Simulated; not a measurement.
# Yb2S6La2, r2SCAN: a self-consistent calculation at fixed positions

Program: an electronic-structure code (development build), plane waves with its own PAW datasets. The cell is strained, with displaced atoms. It was generated, and needn't be a real material.

## Input

Lengths are in Å, energies in eV and positions fractional. Keys for the starting density, mixing and convergence are left out.

```yaml
crystal:
  lattice:
    - [4.019671, -0.006027, 0.019537]
    - [2.019537, -6.57816, -0.039434]
    - [-0.047371, -0.074116, -9.72067]
  atoms:
    - { symbol: Yb, position: [0.012429, 0.982269, 0.981297] }
    - { symbol: Yb, position: [0.005123, 0.009095, 0.498529] }
    - { symbol: S, position: [0.356818, 0.272179, 0.947407] }
    - { symbol: S, position: [0.657584, 0.719008, 0.445532] }
    - { symbol: S, position: [0.629283, 0.708458, 0.059319] }
    - { symbol: S, position: [0.385335, 0.277259, 0.55816] }
    - { symbol: S, position: [0.103163, 0.833925, 0.754939] }
    - { symbol: S, position: [0.903231, 0.164312, 0.251167] }
    - { symbol: La, position: [0.74859, 0.503478, 0.743806] }
    - { symbol: La, position: [0.277578, 0.496219, 0.236063] }
kpoints:
  mp_grid: { grid: [5, 3, 2], shift: [0.0, 0.5, 0.0] }
magnetization:
  spin_polarized: false
scf:
  occupations: { method: fermi_dirac, width: 0.0889 }
  lower_state_search: standard
hamiltonian:
  pseudopotentials: { kind: paw }
  xc: r2scan
basis:
  ecutwfc: 500
```

## Result

- Free energy: -45597.7626 eV per cell, -4559.7763 eV per atom (its zero depends on the PAW datasets)
- Energy extrapolated to zero smearing: -45597.5819 eV per cell
- Valence electrons: 106
- k-points at the start of the run: 16
- Spin: not polarised

Electrons near each atom are the smooth valence density's integral over a sphere (radii in Å: Yb 1.40, S 1.32, La 1.40). The spheres may overlap, only waves up to 11 Å⁻¹ are summed, and the values aren't ionic charges.

| Atom | Electrons |
|---|---|
| Yb 1 | 22.01 |
| Yb 2 | 21.96 |
| S 3 | 5.32 |
| S 4 | 5.29 |
| S 5 | 5.36 |
| S 6 | 5.33 |
| S 7 | 5.48 |
| S 8 | 5.36 |
| La 9 | 8.03 |
| La 10 | 8.05 |

Long-wave Fourier components of the smooth valence density, as its integral over the cell times exp(-iG·r), in electrons:

| h k l | d, Å | Re | Im |
|---|---|---|---|
| 0 0 1 | 9.720 | 0.45 | 2.36 |
| 0 1 0 | 6.575 | 27.6 | 1.02 |
| 0 1 1 | 5.484 | -3.16 | 5.83 |
| 0 1 -1 | 5.408 | 1.75 | 0.98 |
| 0 0 2 | 4.860 | 30.5 | 3.21 |
| 0 1 2 | 3.937 | 41.1 | 7.39 |
| 0 1 -2 | 3.880 | 42.2 | -5.77 |
| 1 1 0 | 3.847 | 35.3 | -1.10 |
| 1 0 0 | 3.841 | 32.0 | -1.63 |
| 1 0 -1 | 3.589 | 2.01 | -4.97 |
| 1 1 -1 | 3.583 | -3.29 | 0.79 |
| 1 1 1 | 3.571 | 3.59 | 3.25 |
| 1 0 1 | 3.555 | -2.40 | 0.19 |
| 0 2 0 | 3.287 | 28.6 | 1.01 |

This state isn't known to be the ground state.
